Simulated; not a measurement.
# Nd2Ru4S6Pb2NiMg, PBE +U: a self-consistent calculation at fixed positions

Program: an electronic-structure code (development build), plane waves with its own PAW datasets. The cell is a stack of two films. It was generated, and needn't be a real material.

## Input

Lengths are in Å, energies in eV and positions fractional. Keys for the starting density, mixing and convergence are left out.

```yaml
crystal:
  lattice:
    - [5.778025, 0.007246, 0.002415]
    - [2.882737, -4.996018, 0.003472]
    - [0.004399, -0.004763, 10.534427]
  atoms:
    - { symbol: Nd, position: [0.597849, 0.051389, 0.068367] }
    - { symbol: Nd, position: [0.900328, 0.385806, 0.144676] }
    - { symbol: Ru, position: [0.394773, 0.919876, 0.274402] }
    - { symbol: Ru, position: [0.464178, 0.38142, 0.271402] }
    - { symbol: Ru, position: [0.233684, 0.738187, 0.108487] }
    - { symbol: Ru, position: [0.915516, 0.841969, 0.303925] }
    - { symbol: S, position: [0.171182, 0.723345, 0.744338] }
    - { symbol: S, position: [0.514187, 0.577392, 0.468954] }
    - { symbol: S, position: [0.51596, 0.026479, 0.453509] }
    - { symbol: S, position: [0.165473, 0.25529, 0.759837] }
    - { symbol: S, position: [0.731809, 0.207523, 0.755933] }
    - { symbol: S, position: [0.964505, 0.603933, 0.483507] }
    - { symbol: Pb, position: [0.662088, 0.738229, 0.743706] }
    - { symbol: Pb, position: [0.008955, 0.051519, 0.468189] }
    - { symbol: Ni, position: [0.017514, 0.060597, 0.884772] }
    - { symbol: Mg, position: [0.33671, 0.392599, 0.603392] }
kpoints:
  mp_grid: { grid: [4, 4, 2], shift: [0.5, 0.0, 0.5] }
magnetization:
  spin_polarized: false
scf:
  occupations: { method: fermi_dirac }
hamiltonian:
  pseudopotentials: { kind: paw }
  xc: pbe
  hubbard:
    projectors: all-electron-ortho-atomic
    sites:
      - { species: Nd, l: f, u_eff: 6.8 }
      - { species: Ru, l: d, u_eff: 2.81 }
basis:
  ecutwfc: 420
```

## Result

- Free energy: -75141.6129 eV per cell, -4696.3508 eV per atom (its zero depends on the PAW datasets)
- Energy extrapolated to zero smearing: -75141.3703 eV per cell
- Valence electrons: 184
- k-points at the start of the run: 16
- Spin: not polarised

Electrons near each atom are the smooth valence density's integral over a sphere (radii in Å: Nd 1.40, Ru 1.40, S 1.32, Pb 1.40, Ni 1.38, Mg 1.40). The spheres may overlap, only waves up to 11 Å⁻¹ are summed, and the values aren't ionic charges.

| Atom | Electrons |
|---|---|
| Nd 1 | 11.75 |
| Nd 2 | 11.64 |
| Ru 3 | 15.48 |
| Ru 4 | 15.25 |
| Ru 5 | 15.17 |
| Ru 6 | 15.57 |
| S 7 | 5.40 |
| S 8 | 5.42 |
| S 9 | 5.60 |
| S 10 | 5.44 |
| S 11 | 5.58 |
| S 12 | 5.52 |
| Pb 13 | 11.91 |
| Pb 14 | 12.27 |
| Ni 15 | 18.16 |
| Mg 16 | 9.87 |

Eigenvalues of the Hubbard occupation matrices (for one spin):

- Nd 1 4f: 0.00 0.01 0.01 0.01 0.01 0.76 0.98
- Nd 2 4f: 0.00 0.00 0.01 0.01 0.01 0.79 0.99
- Ru 3 4d: 0.59 0.66 0.74 0.80 0.89
- Ru 4 4d: 0.62 0.64 0.74 0.81 0.87
- Ru 5 4d: 0.60 0.71 0.77 0.80 0.81
- Ru 6 4d: 0.54 0.73 0.78 0.81 0.89

Long-wave Fourier components of the smooth valence density, as its integral over the cell times exp(-iG·r), in electrons:

| h k l | d, Å | Re | Im |
|---|---|---|---|
| 0 0 1 | 10.534 | -1.83 | -28.6 |
| 0 0 2 | 5.267 | -27.1 | 1.53 |
| 1 0 0 | 5.008 | 5.53 | -7.72 |
| 0 1 0 | 5.000 | 25.0 | 7.24 |
| 1 1 0 | 4.997 | 21.2 | 6.07 |
| 1 0 1 | 4.524 | 1.88 | 14.8 |
| 1 0 -1 | 4.523 | 12.9 | -12.5 |
| 0 1 1 | 4.518 | 20.0 | -4.58 |
| 1 1 1 | 4.517 | 20.1 | -13.4 |
| 0 1 -1 | 4.515 | 0.26 | 0.71 |
| 1 1 -1 | 4.513 | -2.08 | -5.90 |
| 1 0 2 | 3.630 | 5.61 | 15.8 |
| 1 0 -2 | 3.629 | 21.8 | -19.9 |
| 0 1 2 | 3.628 | 6.89 | 18.1 |

A later search on this cell and these settings reached a state 1.1 meV per atom lower, so the state above isn't the ground state.
